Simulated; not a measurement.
# In2Tb2Au4, r2SCAN: a self-consistent calculation at fixed positions

Program: an electronic-structure code (development build), plane waves with its own PAW datasets. The cell matches entry 1510429 of the Crystallography Open Database, at 0.979 times its volume per atom.

## Input

Lengths are in Å, energies in eV and positions fractional. Keys for the starting density, mixing and convergence are left out.

```yaml
crystal:
  lattice:
    - [0.0, 6.86467818, 6.86467818]
    - [3.43233909, 0.0, 3.43233909]
    - [3.43233909, 3.43233909, 0.0]
  atoms:
    - { symbol: In, position: [0.0, 0.0, 0.0] }
    - { symbol: In, position: [0.5, 0.0, 0.0] }
    - { symbol: Tb, position: [0.25, 0.5, 0.5], spin: 6.0 }
    - { symbol: Tb, position: [0.75, 0.5, 0.5], spin: -6.0 }
    - { symbol: Au, position: [0.125, 0.25, 0.25] }
    - { symbol: Au, position: [0.625, 0.25, 0.25] }
    - { symbol: Au, position: [0.375, 0.75, 0.75] }
    - { symbol: Au, position: [0.875, 0.75, 0.75] }
kpoints:
  mp_grid: { grid: [3, 5, 5], shift: [0.5, 0.0, 0.0] }
magnetization:
  spin_polarized: true
scf:
  occupations: { method: fermi_dirac }
hamiltonian:
  pseudopotentials: { kind: paw }
  xc: r2scan
basis:
  ecutwfc: 500
```

## Result

- Free energy: -83797.5072 eV per cell, -10474.6884 eV per atom (its zero depends on the PAW datasets)
- Energy extrapolated to zero smearing: -83797.4443 eV per cell
- Valence electrons: 140
- k-points at the start of the run: 24
- Spin: collinear
- Total spin moment of the cell: about 0.0 μB

Electrons near each atom are the smooth valence density's integral over a sphere (radii in Å: In 1.40, Tb 1.40, Au 1.40). The spheres may overlap, only waves up to 11 Å⁻¹ are summed, and the values aren't ionic charges. The spin moments are the program's own, from other spheres that don't overlap.

| Atom | Electrons | Spin moment, μB |
|---|---|---|
| In 1 | 11.50 | 0.00 |
| In 2 | 11.50 | 0.00 |
| Tb 3 | 16.79 | 6.01 |
| Tb 4 | 16.79 | -6.01 |
| Au 5 | 17.98 | 0.00 |
| Au 6 | 17.98 | 0.00 |
| Au 7 | 17.98 | 0.00 |
| Au 8 | 17.98 | 0.00 |

Long-wave Fourier components of the smooth valence density, as its integral over the cell times exp(-iG·r), in electrons:

| h k l | d, Å | Re | Im |
|---|---|---|---|
| 0 0 1 | 3.963 | -9.02 | 0.00 |
| 0 1 0 | 3.963 | -9.02 | 0.00 |
| 2 0 0 | 3.963 | -9.02 | 0.00 |
| 2 1 1 | 3.963 | -9.03 | 0.00 |
| 0 1 1 | 3.432 | -10.2 | 0.00 |
| 2 0 1 | 3.432 | -10.2 | 0.00 |
| 2 1 0 | 3.432 | -10.2 | 0.00 |
| 0 1 -1 | 2.427 | 68.6 | 0.00 |
| 2 0 -1 | 2.427 | 68.6 | 0.00 |
| 2 1 2 | 2.427 | 68.6 | 0.00 |
| 2 2 1 | 2.427 | 68.6 | 0.00 |
| 2 -1 0 | 2.427 | 68.6 | 0.00 |
| 4 1 1 | 2.427 | 68.5 | 0.00 |
| 0 1 2 | 2.070 | -5.91 | 0.00 |

This state isn't known to be the ground state. An open f shell has many self-consistent states, and a run often ends in a higher one.
